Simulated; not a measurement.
# La4Pb2Zn10, r2SCAN: a self-consistent calculation at fixed positions

Program: an electronic-structure code (development build), plane waves with its own PAW datasets. The cell matches entry 4335666 of the Crystallography Open Database, at 0.990 times its volume per atom.

## Input

Lengths are in Å, energies in eV and positions fractional. Keys for the starting density, mixing and convergence are left out.

```yaml
crystal:
  lattice:
    - [4.539941, 0.0, 0.0]
    - [2.26997, -8.390817, 0.0]
    - [0.0, 0.0, -9.141776]
  atoms:
    - { symbol: La, position: [0.7941, 0.4118, 0.75] }
    - { symbol: La, position: [0.2059, 0.5882, 0.25] }
    - { symbol: La, position: [0.0, 0.0, 0.0] }
    - { symbol: La, position: [0.0, 0.0, 0.5] }
    - { symbol: Pb, position: [0.44414, 0.11172, 0.75] }
    - { symbol: Pb, position: [0.55586, 0.88828, 0.25] }
    - { symbol: Zn, position: [0.18537, 0.62926, 0.89151] }
    - { symbol: Zn, position: [0.81463, 0.37074, 0.39151] }
    - { symbol: Zn, position: [0.81463, 0.37074, 0.10849] }
    - { symbol: Zn, position: [0.18537, 0.62926, 0.60849] }
    - { symbol: Zn, position: [0.34295, 0.3141, 0.98612] }
    - { symbol: Zn, position: [0.65705, 0.6859, 0.48612] }
    - { symbol: Zn, position: [0.65705, 0.6859, 0.01388] }
    - { symbol: Zn, position: [0.34295, 0.3141, 0.51388] }
    - { symbol: Zn, position: [0.60411, 0.79178, 0.75] }
    - { symbol: Zn, position: [0.39589, 0.20822, 0.25] }
kpoints:
  mp_grid: { grid: [4, 2, 2], shift: [0.0, 0.5, 0.0] }
magnetization:
  spin_polarized: false
scf:
  occupations: { method: fermi_dirac, width: 0.0286 }
  lower_state_search: "off"
hamiltonian:
  pseudopotentials: { kind: paw }
  xc: r2scan
basis:
  ecutwfc: 500
```

## Result

- Free energy: -82164.6696 eV per cell, -5135.2919 eV per atom (its zero depends on the PAW datasets)
- Energy extrapolated to zero smearing: -82164.6610 eV per cell
- Valence electrons: 192
- k-points at the start of the run: 8
- Spin: not polarised

Electrons near each atom are the smooth valence density's integral over a sphere (radii in Å: La 1.40, Pb 1.40, Zn 1.40). The spheres may overlap, only waves up to 11 Å⁻¹ are summed, and the values aren't ionic charges.

| Atom | Electrons |
|---|---|
| La 1 | 8.22 |
| La 2 | 8.22 |
| La 3 | 8.11 |
| La 4 | 8.11 |
| Pb 5 | 12.30 |
| Pb 6 | 12.30 |
| Zn 7 | 11.35 |
| Zn 8 | 11.35 |
| Zn 9 | 11.35 |
| Zn 10 | 11.35 |
| Zn 11 | 11.39 |
| Zn 12 | 11.39 |
| Zn 13 | 11.39 |
| Zn 14 | 11.39 |
| Zn 15 | 11.24 |
| Zn 16 | 11.24 |

Long-wave Fourier components of the smooth valence density, as its integral over the cell times exp(-iG·r), in electrons:

| h k l | d, Å | Re | Im |
|---|---|---|---|
| 0 1 0 | 8.391 | -21.0 | 0.00 |
| 0 1 1 | 6.182 | -13.3 | 0.00 |
| 0 1 -1 | 6.182 | 13.3 | 0.00 |
| 0 0 2 | 4.571 | 7.01 | 0.00 |
| 1 0 0 | 4.382 | -24.8 | 0.00 |
| 1 1 0 | 4.382 | -24.8 | 0.00 |
| 0 2 0 | 4.195 | -25.2 | 0.00 |
| 0 1 2 | 4.014 | -18.4 | 0.00 |
| 0 1 -2 | 4.014 | -18.4 | 0.00 |
| 1 0 1 | 3.952 | 8.81 | 0.00 |
| 1 0 -1 | 3.952 | -8.81 | 0.00 |
| 1 1 1 | 3.952 | -8.81 | 0.00 |
| 1 1 -1 | 3.952 | 8.81 | 0.00 |
| 0 2 1 | 3.813 | 20.5 | 0.00 |

This state isn't known to be the ground state.
